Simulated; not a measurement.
# Sb2P2O10F, a composed functional: a self-consistent calculation at fixed positions

Program: an electronic-structure code (development build), plane waves with its own PAW datasets. The cell is a crystal's, with a point defect. It was generated, and needn't be a real material.

## Input

Lengths are in Å, energies in eV and positions fractional. Keys for the starting density, mixing and convergence are left out.

```yaml
crystal:
  lattice:
    - [3.607079, 4.018131, 0.007094]
    - [3.268945, -3.732276, -0.07132]
    - [3.176188, 0.067679, -6.44674]
  atoms:
    - { symbol: Sb, position: [0.992548, 0.002214, 0.006624] }
    - { symbol: Sb, position: [0.013781, 0.013752, 0.493089] }
    - { symbol: P, position: [0.333518, 0.658944, 0.749173] }
    - { symbol: P, position: [0.668842, 0.338087, 0.269587] }
    - { symbol: O, position: [0.855234, 0.284639, 0.367509] }
    - { symbol: O, position: [0.693955, 0.134467, 0.117442] }
    - { symbol: O, position: [0.136022, 0.686748, 0.629353] }
    - { symbol: O, position: [0.304153, 0.863895, 0.874983] }
    - { symbol: O, position: [0.615271, 0.719179, 0.612766] }
    - { symbol: O, position: [0.241945, 0.371556, 0.901749] }
    - { symbol: O, position: [0.360855, 0.255666, 0.403059] }
    - { symbol: O, position: [0.752837, 0.639116, 0.090125] }
    - { symbol: O, position: [0.886572, 0.079383, 0.771976] }
    - { symbol: O, position: [0.086955, 0.918493, 0.248044] }
    - { symbol: F, position: [0.596187, 0.25943, 0.688666] }
kpoints:
  mp_grid: { grid: [4, 4, 3], shift: [0.5, 0.0, 0.0] }
magnetization:
  spin_polarized: false
scf:
  occupations: { method: fermi_dirac }
  lower_state_search: "off"
hamiltonian:
  pseudopotentials: { kind: paw }
  xc: { exchange: { slater: 0.89, rpw86: 0.11 }, correlation: pbe }
basis:
  ecutwfc: 420
```

## Result

- Free energy: -20330.2286 eV per cell, -1355.3486 eV per atom (its zero depends on the PAW datasets)
- Energy extrapolated to zero smearing: -20330.1291 eV per cell
- Valence electrons: 107
- k-points at the start of the run: 24
- Spin: not polarised

Electrons near each atom are the smooth valence density's integral over a sphere (radii in Å: Sb 1.40, P 1.39, O 0.95, F 0.96). The spheres may overlap, only waves up to 11 Å⁻¹ are summed, and the values aren't ionic charges.

| Atom | Electrons |
|---|---|
| Sb 1 | 14.60 |
| Sb 2 | 14.15 |
| P 3 | 10.58 |
| P 4 | 9.53 |
| O 5 | 6.14 |
| O 6 | 5.84 |
| O 7 | 5.90 |
| O 8 | 5.88 |
| O 9 | 5.88 |
| O 10 | 6.05 |
| O 11 | 5.88 |
| O 12 | 5.91 |
| O 13 | 5.66 |
| O 14 | 5.79 |
| F 15 | 6.50 |

Long-wave Fourier components of the smooth valence density, as its integral over the cell times exp(-iG·r), in electrons:

| h k l | d, Å | Re | Im |
|---|---|---|---|
| 0 0 1 | 6.416 | -1.05 | 5.93 |
| 1 0 0 | 5.012 | 19.7 | 3.52 |
| 1 0 1 | 4.878 | 11.6 | -5.66 |
| 0 1 0 | 4.612 | 23.9 | -7.41 |
| 0 1 1 | 4.586 | -5.31 | 0.90 |
| 1 -1 0 | 3.864 | 15.8 | -3.26 |
| 1 1 1 | 3.427 | -6.79 | 2.71 |
| 1 0 -1 | 3.406 | -5.96 | 7.24 |
| 1 -1 -1 | 3.341 | 10.2 | 7.37 |
| 1 0 2 | 3.282 | 31.6 | 1.42 |
| 1 -1 1 | 3.280 | -8.37 | -0.85 |
| 0 1 -1 | 3.243 | 9.22 | 5.76 |
| 0 1 2 | 3.217 | 24.3 | 4.41 |
| 0 0 2 | 3.208 | 7.07 | -2.41 |

This state isn't known to be the ground state.
